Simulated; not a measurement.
# La6Al2P4, LDA: a self-consistent calculation at fixed positions

Program: an electronic-structure code (development build), plane waves with its own PAW datasets. The cell is a known structure type with other elements put in, then strained and with its atoms displaced. It was generated, and needn't be a real material.

## Input

Lengths are in Å, energies in eV and positions fractional. Keys for the starting density, mixing and convergence are left out.

```yaml
crystal:
  lattice:
    - [0.024239, -0.002927, 6.648871]
    - [7.410084, 0.044208, 0.027015]
    - [3.735982, 7.259284, -3.314106]
  atoms:
    - { symbol: La, position: [0.25625, 0.513666, 0.993249] }
    - { symbol: La, position: [0.739561, 0.501972, 0.00822] }
    - { symbol: Al, position: [0.281958, 0.0151, 0.004167] }
    - { symbol: Al, position: [0.738282, 0.01046, 0.987916] }
    - { symbol: P, position: [0.10185, 0.10442, 0.198601] }
    - { symbol: P, position: [0.88858, 0.921256, 0.818928] }
    - { symbol: P, position: [0.395827, 0.293334, 0.780877] }
    - { symbol: P, position: [0.58428, 0.698463, 0.202488] }
    - { symbol: La, position: [0.305667, 0.012565, 0.622957] }
    - { symbol: La, position: [0.678139, 0.999232, 0.357574] }
    - { symbol: La, position: [0.176718, 0.613048, 0.379651] }
    - { symbol: La, position: [0.82021, 0.356268, 0.624406] }
kpoints:
  mp_grid: { grid: [3, 3, 3], shift: [0.0, 0.5, 0.0] }
magnetization:
  spin_polarized: false
scf:
  occupations: { method: cold, width: 0.1668 }
  lower_state_search: "off"
hamiltonian:
  pseudopotentials: { kind: paw }
  xc: lda
basis:
  ecutwfc: 420
```

## Result

- Free energy: -40392.3096 eV per cell, -3366.0258 eV per atom (its zero depends on the PAW datasets)
- Energy extrapolated to zero smearing: -40392.3032 eV per cell
- Valence electrons: 92
- k-points at the start of the run: 14
- Spin: not polarised

Electrons near each atom are the smooth valence density's integral over a sphere (radii in Å: La 1.40, Al 1.40, P 1.39). The spheres may overlap, only waves up to 11 Å⁻¹ are summed, and the values aren't ionic charges.

| Atom | Electrons |
|---|---|
| La 1 | 8.27 |
| La 2 | 8.27 |
| Al 3 | 2.03 |
| Al 4 | 2.09 |
| P 5 | 4.30 |
| P 6 | 4.44 |
| P 7 | 4.46 |
| P 8 | 4.41 |
| La 9 | 8.18 |
| La 10 | 8.17 |
| La 11 | 8.15 |
| La 12 | 8.19 |

Long-wave Fourier components of the smooth valence density, as its integral over the cell times exp(-iG·r), in electrons:

| h k l | d, Å | Re | Im |
|---|---|---|---|
| 0 0 1 | 7.235 | 2.75 | -0.62 |
| 0 1 1 | 6.627 | -1.53 | 2.65 |
| 0 1 0 | 6.564 | -3.24 | -1.94 |
| 1 0 -1 | 6.044 | -2.86 | 0.72 |
| 1 0 0 | 6.039 | -1.07 | -0.45 |
| 1 1 0 | 4.967 | -0.17 | 0.18 |
| 1 -1 -1 | 4.931 | 1.05 | -0.04 |
| 1 1 1 | 4.109 | 6.07 | 1.06 |
| 1 -1 -2 | 4.091 | 6.72 | -1.02 |
| 1 1 -1 | 4.081 | -2.99 | -0.86 |
| 0 1 2 | 4.065 | -21.9 | 1.54 |
| 1 -1 0 | 4.058 | -5.24 | 1.46 |
| 0 1 -1 | 4.021 | -18.9 | 1.16 |
| 1 0 -2 | 3.906 | 0.89 | -1.46 |

This state isn't known to be the ground state.
